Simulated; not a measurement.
# LiMg3, a composed functional: a self-consistent calculation at fixed positions

Program: an electronic-structure code (development build), plane waves with its own PAW datasets. The cell is a known structure type with other elements put in, then strained and with its atoms displaced. It was generated, and needn't be a real material.

## Input

Lengths are in Å, energies in eV and positions fractional. Keys for the starting density, mixing and convergence are left out.

```yaml
crystal:
  lattice:
    - [0.018414, 4.351047, -0.02995]
    - [4.39123, 0.018414, 0.038377]
    - [2.16764, 2.213748, -4.212342]
  atoms:
    - { symbol: Li, position: [0.980872, 0.979934, 0.032524] }
    - { symbol: Mg, position: [0.482737, 0.468683, 0.002752] }
    - { symbol: Mg, position: [0.204556, 0.750559, 0.522755] }
    - { symbol: Mg, position: [0.741422, 0.291865, 0.526506] }
kpoints:
  mp_grid: { grid: [3, 3, 3], shift: [0, 0, 0] }
magnetization:
  spin_polarized: false
scf:
  occupations: { method: fermi_dirac }
hamiltonian:
  pseudopotentials: { kind: paw }
  xc:
    exchange: pbe
    correlation: pbe
    exx: { coeff: 0.436, omega: 0.104 }
basis:
  ecutwfc: 420
```

## Result

The hybrid ran on the mesh above. Its free energy and density were then corrected to a 5×5×4 mesh, by adding the change that a PBE run showed between the two meshes.

- Free energy: -5977.4749 eV per cell, -1494.3687 eV per atom (its zero depends on the PAW datasets)
- Valence electrons: 33
- k-points at the start of the run: 14
- Spin: not polarised

Electrons near each atom are the smooth valence density's integral over a sphere (radii in Å: Li 1.40, Mg 1.40). The spheres may overlap, only waves up to 11 Å⁻¹ are summed, and the values aren't ionic charges.

| Atom | Electrons |
|---|---|
| Li 1 | 2.67 |
| Mg 2 | 8.95 |
| Mg 3 | 8.94 |
| Mg 4 | 8.95 |

Long-wave Fourier components of the smooth valence density, as its integral over the cell times exp(-iG·r), in electrons:

| h k l | d, Å | Re | Im |
|---|---|---|---|
| 0 0 1 | 4.216 | -5.72 | 1.92 |
| 0 1 0 | 3.923 | -7.66 | -1.01 |
| 1 0 1 | 3.888 | -7.76 | -0.94 |
| 0 1 1 | 3.866 | -3.46 | -2.23 |
| 1 0 0 | 3.845 | -3.89 | -0.29 |
| 1 1 1 | 3.104 | -5.02 | 3.76 |
| 1 -1 0 | 3.077 | -4.65 | -4.91 |
| 1 -1 1 | 2.512 | 20.9 | 0.89 |
| 1 1 0 | 2.502 | 20.3 | 2.79 |
| 1 1 2 | 2.496 | 19.8 | -1.90 |
| 1 -1 -1 | 2.460 | 19.5 | 5.54 |
| 0 1 -1 | 2.386 | -3.12 | -0.75 |
| 1 0 2 | 2.376 | -3.01 | -1.15 |
| 0 1 2 | 2.348 | -6.33 | -0.60 |

This state isn't known to be the ground state.
